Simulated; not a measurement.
# EuCo2Al9, PBE: a self-consistent calculation at fixed positions

Program: an electronic-structure code (development build), plane waves with its own PAW datasets. The cell matches entry 8101513 of the Crystallography Open Database, at 1.005 times its volume per atom.

## Input

Lengths are in Å, energies in eV and positions fractional. Keys for the starting density, mixing and convergence are left out.

```yaml
crystal:
  lattice:
    - [7.878681, 0.0, 0.0]
    - [-3.939341, 6.823138, 0.0]
    - [0.0, 0.0, 3.904781]
  atoms:
    - { symbol: Eu, position: [0.0, 0.0, 0.0] }
    - { symbol: Co, position: [0.3333, 0.6667, 0.0] }
    - { symbol: Co, position: [0.6666, 0.3333, 0.0] }
    - { symbol: Al, position: [0.5, 0.0, 0.0] }
    - { symbol: Al, position: [0.5, 0.5, 0.0] }
    - { symbol: Al, position: [0.0, 0.5, 0.0] }
    - { symbol: Al, position: [0.21273, 0.42546, 0.5] }
    - { symbol: Al, position: [0.78727, 0.21273, 0.5] }
    - { symbol: Al, position: [0.57454, 0.78727, 0.5] }
    - { symbol: Al, position: [0.78727, 0.57454, 0.5] }
    - { symbol: Al, position: [0.21273, 0.78727, 0.5] }
    - { symbol: Al, position: [0.42546, 0.21273, 0.5] }
kpoints:
  mp_grid: { grid: [3, 3, 5], shift: [0.0, 0.0, 0.5] }
magnetization:
  spin_polarized: false
scf:
  occupations: { method: fermi_dirac }
  lower_state_search: "off"
hamiltonian:
  pseudopotentials: { kind: paw }
  xc: pbe
basis:
  ecutwfc: 420
```

## Result

- Free energy: -23854.4923 eV per cell, -1987.8744 eV per atom (its zero depends on the PAW datasets)
- Energy extrapolated to zero smearing: -23854.0243 eV per cell
- Valence electrons: 78
- k-points at the start of the run: 12
- Spin: not polarised

Electrons near each atom are the smooth valence density's integral over a sphere (radii in Å: Eu 1.40, Co 1.39, Al 1.40). The spheres may overlap, only waves up to 11 Å⁻¹ are summed, and the values aren't ionic charges.

| Atom | Electrons |
|---|---|
| Eu 1 | 14.67 |
| Co 2 | 17.28 |
| Co 3 | 17.28 |
| Al 4 | 2.41 |
| Al 5 | 2.41 |
| Al 6 | 2.41 |
| Al 7 | 2.19 |
| Al 8 | 2.19 |
| Al 9 | 2.19 |
| Al 10 | 2.19 |
| Al 11 | 2.19 |
| Al 12 | 2.19 |

Long-wave Fourier components of the smooth valence density, as its integral over the cell times exp(-iG·r), in electrons:

| h k l | d, Å | Re | Im |
|---|---|---|---|
| 0 1 0 | 6.823 | -5.32 | 0.00 |
| 1 0 0 | 6.823 | -5.33 | -0.01 |
| 1 -1 0 | 6.823 | -5.33 | -0.01 |
| 1 1 0 | 3.939 | 38.5 | 0.01 |
| 1 -2 0 | 3.939 | 38.5 | 0.01 |
| 2 -1 0 | 3.939 | 38.5 | 0.02 |
| 0 0 1 | 3.905 | 36.6 | 0.00 |
| 0 2 0 | 3.412 | -2.32 | 0.00 |
| 2 0 0 | 3.412 | -2.30 | -0.01 |
| 2 -2 0 | 3.412 | -2.30 | -0.01 |
| 0 1 1 | 3.389 | -3.05 | 0.00 |
| 0 1 -1 | 3.389 | -3.05 | 0.00 |
| 1 0 1 | 3.389 | -3.06 | 0.00 |
| 1 0 -1 | 3.389 | -3.06 | 0.00 |

This state isn't known to be the ground state.
